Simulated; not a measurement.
# Tl6C4Mn2Fe, PBE: a self-consistent calculation at fixed positions

Program: an electronic-structure code (development build), plane waves with its own PAW datasets. The cell is a crystal's, with a point defect. It was generated, and needn't be a real material.

## Input

Lengths are in Å, energies in eV and positions fractional. Keys for the starting density, mixing and convergence are left out.

```yaml
crystal:
  lattice:
    - [1.895322, 3.125013, 0.085971]
    - [-1.823656, 3.083637, 0.10851]
    - [-0.137416, 0.684595, 23.062084]
  atoms:
    - { symbol: Tl, position: [0.07982, 0.912284, 0.994512] }
    - { symbol: Tl, position: [0.067476, 0.910467, 0.500656] }
    - { symbol: C, position: [0.360501, 0.316322, 0.555834] }
    - { symbol: C, position: [0.699112, 0.596286, 0.068635] }
    - { symbol: C, position: [0.3406, 0.263805, 0.94131] }
    - { symbol: C, position: [0.66443, 0.712468, 0.429608] }
    - { symbol: Tl, position: [0.328963, 0.287578, 0.131454] }
    - { symbol: Tl, position: [0.670439, 0.650882, 0.629402] }
    - { symbol: Tl, position: [0.327407, 0.317794, 0.355185] }
    - { symbol: Tl, position: [0.672448, 0.642887, 0.864139] }
    - { symbol: Mn, position: [0.007713, 0.065433, 0.267323] }
    - { symbol: Mn, position: [0.992392, 0.067871, 0.749774] }
    - { symbol: Fe, position: [0.384691, 0.258405, 0.804008] }
kpoints:
  mp_grid: { grid: [6, 6, 1], shift: [0.5, 0.0, 0.5] }
magnetization:
  spin_polarized: false
scf:
  occupations: { method: fermi_dirac }
  lower_state_search: "off"
hamiltonian:
  pseudopotentials: { kind: paw }
  xc: pbe
basis:
  ecutwfc: 420
```

## Result

- Free energy: -81920.5879 eV per cell, -6301.5837 eV per atom (its zero depends on the PAW datasets)
- Energy extrapolated to zero smearing: -81920.2467 eV per cell
- Valence electrons: 140
- k-points at the start of the run: 18
- Spin: not polarised

Electrons near each atom are the smooth valence density's integral over a sphere (radii in Å: Tl 1.40, C 1.06, Mn 1.40, Fe 1.40). The spheres may overlap, only waves up to 11 Å⁻¹ are summed, and the values aren't ionic charges.

| Atom | Electrons |
|---|---|
| Tl 1 | 11.31 |
| Tl 2 | 11.31 |
| C 3 | 3.36 |
| C 4 | 3.26 |
| C 5 | 3.36 |
| C 6 | 3.20 |
| Tl 7 | 11.20 |
| Tl 8 | 11.18 |
| Tl 9 | 11.24 |
| Tl 10 | 11.45 |
| Mn 11 | 13.82 |
| Mn 12 | 14.18 |
| Fe 13 | 15.91 |

Long-wave Fourier components of the smooth valence density, as its integral over the cell times exp(-iG·r), in electrons:

| h k l | d, Å | Re | Im |
|---|---|---|---|
| 0 0 1 | 23.028 | 4.07 | 14.4 |
| 0 0 2 | 11.514 | -11.9 | 13.4 |
| 0 0 3 | 7.676 | -7.77 | -5.91 |
| 0 0 4 | 5.757 | 8.71 | -23.5 |
| 0 0 5 | 4.606 | 4.69 | 4.21 |
| 0 0 6 | 3.838 | 6.30 | 22.6 |
| 0 0 7 | 3.290 | -1.17 | 6.57 |
| 1 0 0 | 3.222 | 6.83 | -14.0 |
| 1 0 1 | 3.200 | -13.6 | -11.7 |
| 1 0 -1 | 3.182 | 5.87 | 4.54 |
| 0 1 0 | 3.156 | 13.9 | -15.9 |
| 0 1 1 | 3.145 | -5.76 | -8.09 |
| 1 0 2 | 3.119 | 2.54 | -2.38 |
| 0 1 -1 | 3.110 | 3.37 | -2.97 |

This state isn't known to be the ground state.
